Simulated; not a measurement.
# CaTiO3, a composed functional: a self-consistent calculation at fixed positions

Program: an electronic-structure code (development build), plane waves with its own PAW datasets. The cell matches entry 1011210 of the Crystallography Open Database, at 1.013 times its volume per atom.

## Input

Lengths are in Å, energies in eV and positions fractional. Keys for the starting density, mixing and convergence are left out.

```yaml
crystal:
  lattice:
    - [2.6626332, 2.69477362, 0.0]
    - [2.6626332, -2.69477362, 0.0]
    - [0.0, 0.0, -3.79357435]
  atoms:
    - { symbol: Ca, position: [0.5, 0.5, 0.0] }
    - { symbol: Ti, position: [0.0, 0.0, 0.5], spin: 1.0 }
    - { symbol: O, position: [0.0, 0.0, 0.0] }
    - { symbol: O, position: [0.5, 0.0, 0.5] }
    - { symbol: O, position: [0.0, 0.5, 0.5] }
kpoints:
  mp_grid: { grid: [3, 3, 3], shift: [0, 0, 0] }
magnetization:
  spin_polarized: true
scf:
  occupations: { method: fermi_dirac }
hamiltonian:
  pseudopotentials: { kind: paw }
  xc:
    exchange: hjs_pbesol
    correlation: pbesol
    exx: { coeff: 0.29, omega: 0.247 }
basis:
  ecutwfc: 420
```

## Result

The hybrid ran on the mesh above. Its free energy and density were then corrected to a 5×5×5 mesh, by adding the change that a PBEsol run showed between the two meshes.

- Free energy: -5981.9761 eV per cell, -1196.3952 eV per atom (its zero depends on the PAW datasets)
- Valence electrons: 40
- k-points at the start of the run: 8
- Spin: collinear, with every site's spin moment under 0.01 μB

Electrons near each atom are the smooth valence density's integral over a sphere (radii in Å: Ca 1.40, Ti 1.40, O 0.95). The spheres may overlap, only waves up to 11 Å⁻¹ are summed, and the values aren't ionic charges.

| Atom | Electrons |
|---|---|
| Ca 1 | 8.36 |
| Ti 2 | 12.60 |
| O 3 | 5.83 |
| O 4 | 5.83 |
| O 5 | 5.83 |

Long-wave Fourier components of the smooth valence density, as the integral over the cell of the density times exp(-iG·r), in electrons:

| h k l | d, Å | Re | Im |
|---|---|---|---|
| 0 0 1 | 3.794 | -6.83 | 0.00 |
| 0 1 0 | 3.788 | 6.83 | 0.00 |
| 1 0 0 | 3.788 | 6.83 | 0.00 |
| 1 -1 0 | 2.695 | 7.33 | 0.00 |
| 0 1 1 | 2.680 | -7.30 | 0.00 |
| 0 1 -1 | 2.680 | -7.30 | 0.00 |
| 1 0 1 | 2.680 | -7.30 | 0.00 |
| 1 0 -1 | 2.680 | -7.30 | 0.00 |
| 1 1 0 | 2.663 | 7.25 | 0.00 |
| 1 -1 1 | 2.197 | 9.14 | 0.00 |
| 1 -1 -1 | 2.197 | 9.14 | 0.00 |
| 1 1 1 | 2.179 | 9.03 | 0.00 |
| 1 1 -1 | 2.179 | 9.03 | 0.00 |
| 0 0 2 | 1.897 | 16.2 | 0.00 |

This state isn't known to be the ground state. A hybrid can settle in a wrong state on a partly filled d or f shell, so these values are doubtful.
